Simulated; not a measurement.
# Sc2O4Rb2Y2C2I2, r2SCAN: a self-consistent calculation at fixed positions

Program: an electronic-structure code (development build), plane waves with its own PAW datasets. The cell is a stack of two films. It was generated, and needn't be a real material.

## Input

Lengths are in Å, energies in eV and positions fractional. Keys for the starting density, mixing and convergence are left out.

```yaml
crystal:
  lattice:
    - [3.658895, 0.009704, -0.007207]
    - [-1.820725, 3.279158, 0.010858]
    - [-0.046804, 0.052411, 23.759434]
  atoms:
    - { symbol: Sc, position: [0.820197, 0.814923, 0.075783] }
    - { symbol: Sc, position: [0.579073, 0.245542, 0.297513] }
    - { symbol: O, position: [0.530907, 0.163813, 0.113718] }
    - { symbol: O, position: [0.220371, 0.541373, 0.337531] }
    - { symbol: O, position: [0.177746, 0.527899, 0.035342] }
    - { symbol: O, position: [0.841258, 0.822348, 0.268344] }
    - { symbol: Rb, position: [0.176749, 0.520695, 0.186] }
    - { symbol: Rb, position: [0.877967, 0.840877, 0.412226] }
    - { symbol: "Y", position: [0.798364, 0.116993, 0.791409] }
    - { symbol: "Y", position: [0.513906, 0.561215, 0.927054] }
    - { symbol: C, position: [0.107077, 0.6751, 0.838791] }
    - { symbol: C, position: [0.250521, 0.018888, 0.878328] }
    - { symbol: I, position: [0.758677, 0.062316, 0.51584] }
    - { symbol: I, position: [0.452893, 0.482832, 0.689996] }
kpoints:
  mp_grid: { grid: [6, 6, 1], shift: [0.0, 0.0, 0.5] }
magnetization:
  spin_polarized: false
scf:
  occupations: { method: fermi_dirac }
  lower_state_search: "off"
hamiltonian:
  pseudopotentials: { kind: paw }
  xc: r2scan
basis:
  ecutwfc: 500
```

## Result

- Free energy: -36401.5459 eV per cell, -2600.1104 eV per atom (its zero depends on the PAW datasets)
- Energy extrapolated to zero smearing: -36401.4973 eV per cell
- Valence electrons: 128
- k-points at the start of the run: 20
- Spin: not polarised

Electrons near each atom are the smooth valence density's integral over a sphere (radii in Å: Sc 1.40, O 0.95, Rb 1.40, Y 1.40, C 1.06, I 1.40). The spheres may overlap, only waves up to 11 Å⁻¹ are summed, and the values aren't ionic charges.

| Atom | Electrons |
|---|---|
| Sc 1 | 9.33 |
| Sc 2 | 9.53 |
| O 3 | 5.65 |
| O 4 | 5.63 |
| O 5 | 5.57 |
| O 6 | 5.67 |
| Rb 7 | 7.57 |
| Rb 8 | 7.64 |
| Y 9 | 8.97 |
| Y 10 | 9.00 |
| C 11 | 4.02 |
| C 12 | 4.01 |
| I 13 | 15.12 |
| I 14 | 15.13 |

Long-wave Fourier components of the smooth valence density, as its integral over the cell times exp(-iG·r), in electrons:

| h k l | d, Å | Re | Im |
|---|---|---|---|
| 0 0 1 | 23.759 | 3.37 | -5.71 |
| 0 0 2 | 11.880 | -7.00 | 3.30 |
| 0 0 3 | 7.920 | -0.22 | -8.29 |
| 0 0 4 | 5.940 | 6.54 | -10.3 |
| 0 0 5 | 4.752 | -34.5 | -3.25 |
| 0 0 6 | 3.960 | 7.48 | -7.91 |
| 0 0 7 | 3.394 | -8.34 | 13.5 |
| 0 1 0 | 3.284 | -4.61 | 1.18 |
| 0 1 1 | 3.255 | -6.09 | 3.42 |
| 0 1 -1 | 3.251 | -15.1 | 10.9 |
| 1 0 0 | 3.204 | -8.34 | 13.3 |
| 1 -1 0 | 3.189 | 9.67 | 16.2 |
| 1 0 -1 | 3.175 | -3.36 | -3.14 |
| 1 0 1 | 3.174 | 2.20 | -20.4 |

This state isn't known to be the ground state.
